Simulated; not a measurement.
# N2CSOH4, PBE: a self-consistent calculation at fixed positions

Program: an electronic-structure code (development build), plane waves with its own PAW datasets. The system is an isolated atom, molecule or cluster in a periodic box.

## Input

Lengths are in Å, energies in eV and positions fractional. Keys for the starting density, mixing and convergence are left out.

```yaml
crystal:
  lattice:
    - [11.138472, 0.0, 0.0]
    - [0.0, 10.872634, 0.0]
    - [0.0, 0.0, 10.838033]
  atoms:
    - { symbol: "N", position: [0.566895487, 0.435454459, 0.359604764] }
    - { symbol: C, position: [0.504123435, 0.478393533, 0.444293574] }
    - { symbol: "N", position: [0.433691049, 0.593051336, 0.419755328] }
    - { symbol: S, position: [0.492060416, 0.401056666, 0.595903938] }
    - { symbol: O, position: [0.638504647, 0.434985331, 0.640395236] }
    - { symbol: H, position: [0.61533087, 0.358460351, 0.379069019] }
    - { symbol: H, position: [0.349905127, 0.5619261, 0.432599445] }
    - { symbol: H, position: [0.450964661, 0.641539649, 0.510288609] }
    - { symbol: H, position: [0.650094873, 0.523441615, 0.636822382] }
kpoints:
  mp_grid: { grid: [1, 1, 1], shift: [0.0, 0.0, 0.0] }
magnetization:
  spin_polarized: false
scf:
  occupations: { method: fermi_dirac }
  lower_state_search: "off"
hamiltonian:
  pseudopotentials: { kind: paw }
  xc: pbe
basis:
  ecutwfc: 420
```

## Result

- Free energy: -2549.7398 eV per cell, -283.3044 eV per atom (its zero depends on the PAW datasets)
- Energy extrapolated to zero smearing: -2549.7398 eV per cell
- Valence electrons: 30
- k-points at the start of the run: 1
- Spin: not polarised

Electrons near each atom are the smooth valence density's integral over a sphere (radii in Å: N 1.02, C 1.06, S 1.32, O 0.95, H 0.66). The spheres may overlap, only waves up to 11 Å⁻¹ are summed, and the values aren't ionic charges.

| Atom | Electrons |
|---|---|
| N 1 | 5.43 |
| C 2 | 4.79 |
| N 3 | 5.30 |
| S 4 | 5.66 |
| O 5 | 5.82 |
| H 6 | 0.95 |
| H 7 | 0.99 |
| H 8 | 0.79 |
| H 9 | 1.04 |

Long-wave Fourier components of the smooth valence density, as its integral over the cell times exp(-iG·r), in electrons:

| h k l | d, Å | Re | Im |
|---|---|---|---|
| 1 0 0 | 11.139 | -24.9 | 4.71 |
| 0 1 0 | 10.873 | -25.3 | -4.91 |
| 0 0 1 | 10.838 | -22.2 | -0.08 |
| 1 1 0 | 7.780 | 25.2 | -0.48 |
| 1 -1 0 | 7.780 | 16.5 | -8.32 |
| 1 0 1 | 7.768 | 15.7 | -0.99 |
| 1 0 -1 | 7.768 | 21.7 | -3.41 |
| 0 1 1 | 7.676 | 21.5 | 2.92 |
| 0 1 -1 | 7.676 | 15.7 | 2.66 |
| 1 1 1 | 6.320 | -18.1 | -1.52 |
| 1 1 -1 | 6.320 | -19.2 | 1.28 |
| 1 -1 1 | 6.320 | -7.58 | 3.43 |
| 1 -1 -1 | 6.320 | -17.5 | 5.37 |
| 2 0 0 | 5.569 | 13.4 | -5.41 |

This state isn't known to be the ground state.
